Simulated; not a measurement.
# LuCl3, r2SCAN: a self-consistent calculation at fixed positions

Program: an electronic-structure code (development build), plane waves with its own PAW datasets. The cell is a known structure type with other elements put in, then strained and with its atoms displaced. It was generated, and needn't be a real material.

## Input

Lengths are in Å, energies in eV and positions fractional. Keys for the starting density, mixing and convergence are left out.

```yaml
crystal:
  lattice:
    - [4.729226, -0.001575, 0.001163]
    - [-0.001575, 4.735545, -0.00033]
    - [0.001163, -0.00033, 4.734548]
  atoms:
    - { symbol: Lu, position: [0.029442, 0.98048, 0.998269] }
    - { symbol: Cl, position: [0.009999, 0.476409, 0.488391] }
    - { symbol: Cl, position: [0.497167, 0.995711, 0.496966] }
    - { symbol: Cl, position: [0.502902, 0.482932, 0.024913] }
kpoints:
  mp_grid: { grid: [4, 4, 4], shift: [0.5, 0.5, 0.5] }
magnetization:
  spin_polarized: false
scf:
  occupations: { method: fermi_dirac }
  lower_state_search: "off"
hamiltonian:
  pseudopotentials: { kind: paw }
  xc: r2scan
basis:
  ecutwfc: 500
```

## Result

- Free energy: -17999.8186 eV per cell, -4499.9546 eV per atom (its zero depends on the PAW datasets)
- Energy extrapolated to zero smearing: -17999.8185 eV per cell
- Valence electrons: 46
- k-points at the start of the run: 32
- Spin: not polarised

Electrons near each atom are the smooth valence density's integral over a sphere (radii in Å: Lu 1.40, Cl 1.28). The spheres may overlap, only waves up to 11 Å⁻¹ are summed, and the values aren't ionic charges.

| Atom | Electrons |
|---|---|
| Lu 1 | 22.23 |
| Cl 2 | 6.16 |
| Cl 3 | 6.16 |
| Cl 4 | 6.16 |

Long-wave Fourier components of the smooth valence density, as the integral over the cell of the density times exp(-iG·r), in electrons:

| h k l | d, Å | Re | Im |
|---|---|---|---|
| 0 1 0 | 4.736 | 14.8 | 1.27 |
| 0 0 1 | 4.734 | 14.9 | -1.10 |
| 1 0 0 | 4.729 | 14.5 | -4.15 |
| 0 1 -1 | 3.348 | 14.0 | 1.24 |
| 0 1 1 | 3.348 | 13.7 | 3.27 |
| 1 -1 0 | 3.347 | 13.2 | -5.09 |
| 1 0 1 | 3.347 | 13.7 | -2.37 |
| 1 1 0 | 3.345 | 13.9 | -1.34 |
| 1 0 -1 | 3.345 | 13.7 | -3.51 |
| 1 -1 1 | 2.734 | 24.4 | -5.95 |
| 1 -1 -1 | 2.733 | 24.3 | -5.91 |
| 1 1 1 | 2.732 | 25.2 | -0.35 |
| 1 1 -1 | 2.732 | 25.1 | -0.33 |
| 0 2 0 | 2.368 | 20.8 | 4.82 |

This state isn't known to be the ground state.
